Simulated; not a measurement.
# Cu4O4Sn4, PBE +U: a self-consistent calculation at fixed positions

Program: an electronic-structure code (development build), plane waves with its own PAW datasets. The cell is a known structure type with other elements put in, at an estimated volume. It was generated, and needn't be a real material.

## Input

Lengths are in Å, energies in eV and positions fractional. Keys for the starting density, mixing and convergence are left out.

```yaml
crystal:
  lattice:
    - [0.0, 0.0, 5.04884143]
    - [4.33884885, -4.33884885, 2.52442071]
    - [4.33884885, 4.33884885, -2.52442071]
  atoms:
    - { symbol: Cu, position: [0.1398, 0.0, 0.2796] }
    - { symbol: Cu, position: [0.1398, 0.7204, 0.0] }
    - { symbol: Cu, position: [0.8602, 0.0, 0.7204] }
    - { symbol: Cu, position: [0.8602, 0.2796, 0.0] }
    - { symbol: O, position: [0.0, 0.2788, 0.2788] }
    - { symbol: O, position: [0.2788, 0.7212, 0.2788] }
    - { symbol: O, position: [0.0, 0.7212, 0.7212] }
    - { symbol: O, position: [0.7212, 0.2788, 0.7212] }
    - { symbol: Sn, position: [0.5, 0.6866, 0.6866] }
    - { symbol: Sn, position: [0.1866, 0.3134, 0.6866] }
    - { symbol: Sn, position: [0.5, 0.3134, 0.3134] }
    - { symbol: Sn, position: [0.8134, 0.6866, 0.3134] }
kpoints:
  mp_grid: { grid: [4, 3, 3], shift: [0.5, 0.0, 0.0] }
magnetization:
  spin_polarized: true
scf:
  occupations: { method: cold, width: 0.0262 }
hamiltonian:
  pseudopotentials: { kind: paw }
  xc: pbe
  hubbard:
    projectors: all-electron-ortho-atomic
    sites: [{ species: Cu, l: d, u_eff: 3.96 }]
basis:
  ecutwfc: 420
```

## Result

- Free energy: -52855.4101 eV per cell, -4404.6175 eV per atom (its zero depends on the PAW datasets)
- Energy extrapolated to zero smearing: -52855.4101 eV per cell
- Valence electrons: 156
- k-points at the start of the run: 12
- Spin: collinear, with every site's spin moment under 0.01 μB

Electrons near each atom are the smooth valence density's integral over a sphere (radii in Å: Cu 1.40, O 0.95, Sn 1.40). The spheres may overlap, only waves up to 11 Å⁻¹ are summed, and the values aren't ionic charges.

| Atom | Electrons |
|---|---|
| Cu 1 | 19.95 |
| Cu 2 | 19.95 |
| Cu 3 | 19.95 |
| Cu 4 | 19.95 |
| O 5 | 5.84 |
| O 6 | 5.84 |
| O 7 | 5.84 |
| O 8 | 5.84 |
| Sn 9 | 12.13 |
| Sn 10 | 12.13 |
| Sn 11 | 12.13 |
| Sn 12 | 12.13 |

Long-wave Fourier components of the smooth valence density, as its integral over the cell times exp(-iG·r), in electrons:

| h k l | d, Å | Re | Im |
|---|---|---|---|
| 0 1 0 | 6.136 | 6.29 | 0.00 |
| 0 0 1 | 6.136 | 6.29 | 0.00 |
| 1 0 0 | 4.364 | 38.0 | 0.00 |
| 1 0 -1 | 4.364 | 38.0 | 0.00 |
| 1 1 0 | 4.364 | 38.0 | 0.00 |
| 1 1 -1 | 4.364 | 38.0 | 0.00 |
| 0 1 1 | 4.339 | -5.26 | 0.00 |
| 0 1 -1 | 4.339 | -5.26 | 0.00 |
| 1 1 1 | 3.077 | 1.06 | 0.00 |
| 1 2 0 | 3.077 | 1.05 | 0.00 |
| 1 -1 -1 | 3.077 | 1.06 | 0.00 |
| 1 0 1 | 3.077 | 1.06 | 0.00 |
| 1 0 -2 | 3.077 | 1.05 | 0.00 |
| 1 1 -2 | 3.077 | 1.05 | 0.00 |

This state isn't known to be the ground state.
